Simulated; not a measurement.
# F2Sr2Se2Cu2, PBEsol: a self-consistent calculation at fixed positions

Program: an electronic-structure code (development build), plane waves with its own PAW datasets. The cell is disordered. It was generated, and needn't be a real material.

## Input

Lengths are in Å, energies in eV and positions fractional. Keys for the starting density, mixing and convergence are left out.

```yaml
crystal:
  lattice:
    - [5.702084, 0.168188, -0.127817]
    - [-0.823865, 5.421158, 0.471562]
    - [-0.48047, -0.619345, 5.266515]
  atoms:
    - { symbol: F, position: [0.22992, 0.604923, 0.93876] }
    - { symbol: F, position: [0.702393, 0.303015, 0.178923] }
    - { symbol: Sr, position: [0.308836, 0.08721, 0.928621] }
    - { symbol: Sr, position: [0.45858, 0.543402, 0.461421] }
    - { symbol: Se, position: [0.001767, 0.199436, 0.407326] }
    - { symbol: Se, position: [0.790685, 0.77613, 0.057071] }
    - { symbol: Cu, position: [0.866649, 0.366748, 0.826373] }
    - { symbol: Cu, position: [0.988865, 0.741893, 0.526692] }
kpoints:
  mp_grid: { grid: [3, 4, 4], shift: [0.5, 0.0, 0.0] }
magnetization:
  spin_polarized: false
scf:
  occupations: { method: fermi_dirac }
  lower_state_search: "off"
hamiltonian:
  pseudopotentials: { kind: paw }
  xc: pbesol
basis:
  ecutwfc: 420
```

## Result

- Free energy: -32614.3619 eV per cell, -4076.7952 eV per atom (its zero depends on the PAW datasets)
- Energy extrapolated to zero smearing: -32614.3466 eV per cell
- Valence electrons: 104
- k-points at the start of the run: 26
- Spin: not polarised

Electrons near each atom are the smooth valence density's integral over a sphere (radii in Å: F 0.96, Sr 1.40, Se 1.40, Cu 1.40). The spheres may overlap, only waves up to 11 Å⁻¹ are summed, and the values aren't ionic charges.

| Atom | Electrons |
|---|---|
| F 1 | 6.63 |
| F 2 | 6.70 |
| Sr 3 | 8.01 |
| Sr 4 | 8.03 |
| Se 5 | 15.00 |
| Se 6 | 14.93 |
| Cu 7 | 18.27 |
| Cu 8 | 18.27 |

Long-wave Fourier components of the smooth valence density, as its integral over the cell times exp(-iG·r), in electrons:

| h k l | d, Å | Re | Im |
|---|---|---|---|
| 1 0 0 | 5.623 | 35.7 | 18.5 |
| 0 1 0 | 5.460 | -13.9 | 1.03 |
| 0 0 1 | 5.286 | 0.77 | 3.64 |
| 1 -1 0 | 4.188 | -1.66 | -7.64 |
| 1 0 -1 | 4.102 | -18.1 | 2.81 |
| 0 1 -1 | 3.858 | -1.55 | 5.98 |
| 0 1 1 | 3.740 | 0.05 | -11.8 |
| 1 1 0 | 3.693 | 2.40 | -5.23 |
| 1 0 1 | 3.642 | -11.9 | 15.7 |
| 1 -1 -1 | 3.391 | -15.5 | 17.7 |
| 1 -1 1 | 3.184 | -2.55 | -16.8 |
| 1 1 -1 | 3.178 | -18.9 | -2.35 |
| 1 1 1 | 2.896 | -6.31 | -9.80 |
| 2 0 0 | 2.812 | 4.74 | 21.3 |

This state isn't known to be the ground state.
